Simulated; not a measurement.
# Sr8Si4, PBE: a self-consistent calculation at fixed positions

Program: an electronic-structure code (development build), plane waves with its own PAW datasets. The cell is disordered. It was generated, and needn't be a real material.

## Input

Lengths are in Å, energies in eV and positions fractional. Keys for the starting density, mixing and convergence are left out.

```yaml
crystal:
  lattice:
    - [6.441713, 1.634532, -0.823071]
    - [-0.244898, 8.576977, -0.480177]
    - [0.551065, -0.332009, 7.451289]
  atoms:
    - { symbol: Sr, position: [0.04018, 0.295829, 0.853322] }
    - { symbol: Sr, position: [0.622585, 0.375403, 0.323432] }
    - { symbol: Sr, position: [0.5172, 0.134142, 0.646488] }
    - { symbol: Sr, position: [0.083858, 0.512123, 0.357268] }
    - { symbol: Sr, position: [0.466304, 0.515311, 0.894286] }
    - { symbol: Sr, position: [0.045184, 0.804755, 0.735717] }
    - { symbol: Sr, position: [0.8391, 0.915225, 0.301867] }
    - { symbol: Sr, position: [0.381961, 0.802028, 0.382015] }
    - { symbol: Si, position: [0.856176, 0.633328, 0.013758] }
    - { symbol: Si, position: [0.644094, 0.896643, 0.925057] }
    - { symbol: Si, position: [0.304767, 0.023786, 0.052618] }
    - { symbol: Si, position: [0.083949, 0.164647, 0.304029] }
kpoints:
  mp_grid: { grid: [3, 2, 3], shift: [0.0, 0.5, 0.5] }
magnetization:
  spin_polarized: false
scf:
  occupations: { method: fermi_dirac }
  lower_state_search: "off"
hamiltonian:
  pseudopotentials: { kind: paw }
  xc: pbe
basis:
  ecutwfc: 420
```

## Result

- Free energy: -30894.5968 eV per cell, -2574.5497 eV per atom (its zero depends on the PAW datasets)
- Energy extrapolated to zero smearing: -30894.4226 eV per cell
- Valence electrons: 96
- k-points at the start of the run: 9
- Spin: not polarised

Electrons near each atom are the smooth valence density's integral over a sphere (radii in Å: Sr 1.40, Si 1.40). The spheres may overlap, only waves up to 11 Å⁻¹ are summed, and the values aren't ionic charges.

| Atom | Electrons |
|---|---|
| Sr 1 | 8.05 |
| Sr 2 | 8.05 |
| Sr 3 | 8.09 |
| Sr 4 | 8.13 |
| Sr 5 | 8.05 |
| Sr 6 | 8.07 |
| Sr 7 | 8.15 |
| Sr 8 | 8.08 |
| Si 9 | 3.19 |
| Si 10 | 3.17 |
| Si 11 | 3.11 |
| Si 12 | 3.11 |

Long-wave Fourier components of the smooth valence density, as its integral over the cell times exp(-iG·r), in electrons:

| h k l | d, Å | Re | Im |
|---|---|---|---|
| 0 1 0 | 8.343 | -1.39 | 2.62 |
| 0 0 1 | 7.434 | -3.80 | -3.84 |
| 1 0 0 | 6.522 | 1.01 | -1.71 |
| 0 1 -1 | 5.818 | -8.95 | -3.43 |
| 1 1 0 | 5.788 | 1.15 | 6.96 |
| 0 1 1 | 5.316 | -1.08 | 0.46 |
| 1 0 -1 | 5.005 | -2.86 | 2.01 |
| 1 0 1 | 4.806 | 6.93 | 0.40 |
| 1 1 -1 | 4.803 | 1.62 | -5.69 |
| 1 -1 0 | 4.668 | -2.17 | -1.02 |
| 1 1 1 | 4.362 | -5.32 | -9.26 |
| 0 2 0 | 4.171 | 1.06 | 11.9 |
| 1 -1 1 | 3.992 | 15.8 | 4.86 |
| 1 2 0 | 3.924 | -11.9 | 8.16 |

This state isn't known to be the ground state.
